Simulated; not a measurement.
# Cr2O2Br2, a composed functional: a self-consistent calculation at fixed positions

Program: an electronic-structure code (development build), plane waves with its own PAW datasets. The cell matches entry 1534386 of the Crystallography Open Database, at 1.028 times its volume per atom.

## Input

Lengths are in Å, energies in eV and positions fractional. Keys for the starting density, mixing and convergence are left out.

```yaml
crystal:
  lattice:
    - [3.898054, 0.0, 0.0]
    - [0.0, 3.261328, 0.0]
    - [0.0, 0.0, 8.43586]
  atoms:
    - { symbol: Cr, position: [0.25, 0.25, 0.102], spin: 3.0 }
    - { symbol: Cr, position: [0.75, 0.75, 0.898], spin: 3.0 }
    - { symbol: O, position: [0.25, 0.75, 0.965], spin: 0.0 }
    - { symbol: O, position: [0.75, 0.25, 0.035], spin: 0.0 }
    - { symbol: Br, position: [0.25, 0.75, 0.32], spin: 0.0 }
    - { symbol: Br, position: [0.75, 0.25, 0.68], spin: 0.0 }
kpoints:
  mp_grid: { grid: [5, 6, 2], shift: [0, 0, 0] }
magnetization:
  spin_polarized: true
scf:
  occupations: { method: fermi_dirac }
hamiltonian:
  pseudopotentials: { kind: paw }
  xc:
    exchange: hjs_pbesol
    correlation: pbesol
    exx: { coeff: 0.333, omega: 0.21 }
basis:
  ecutwfc: 420
```

## Result

- Free energy: -13362.8772 eV per cell, -2227.1462 eV per atom (its zero depends on the PAW datasets)
- Energy extrapolated to zero smearing: -13362.8772 eV per cell
- Valence electrons: 54
- k-points at the start of the run: 24
- Spin: collinear
- Total spin moment of the cell: about 6.0 μB

Electrons near each atom are the smooth valence density's integral over a sphere (radii in Å: Cr 1.40, O 0.95, Br 1.40). The spheres may overlap, only waves up to 11 Å⁻¹ are summed, and the values aren't ionic charges. The spin moments are the program's own, from other spheres that don't overlap.

| Atom | Electrons | Spin moment, μB |
|---|---|---|
| Cr 1 | 13.65 | 2.52 |
| Cr 2 | 13.65 | 2.52 |
| O 3 | 5.79 | -0.01 |
| O 4 | 5.79 | -0.01 |
| Br 5 | 6.19 | -0.02 |
| Br 6 | 6.19 | -0.02 |

Long-wave Fourier components of the smooth valence density, as its integral over the cell times exp(-iG·r), in electrons:

| h k l | d, Å | Re | Im |
|---|---|---|---|
| 0 0 1 | 8.436 | 26.9 | 0.00 |
| 0 0 2 | 4.218 | 9.89 | 0.00 |
| 1 0 1 | 3.538 | -16.6 | 0.00 |
| 1 0 -1 | 3.538 | 16.6 | 0.00 |
| 0 1 1 | 3.042 | -7.74 | 0.00 |
| 0 1 -1 | 3.042 | 7.74 | 0.00 |
| 1 0 2 | 2.863 | -9.58 | 0.00 |
| 1 0 -2 | 2.863 | 9.58 | 0.00 |
| 0 0 3 | 2.812 | 5.59 | 0.00 |
| 0 1 2 | 2.580 | -22.5 | 0.00 |
| 0 1 -2 | 2.580 | 22.5 | 0.00 |
| 1 1 0 | 2.501 | -4.65 | 0.00 |
| 1 -1 0 | 2.501 | 4.65 | 0.00 |
| 1 1 1 | 2.398 | -6.59 | 0.00 |

This state isn't known to be the ground state.
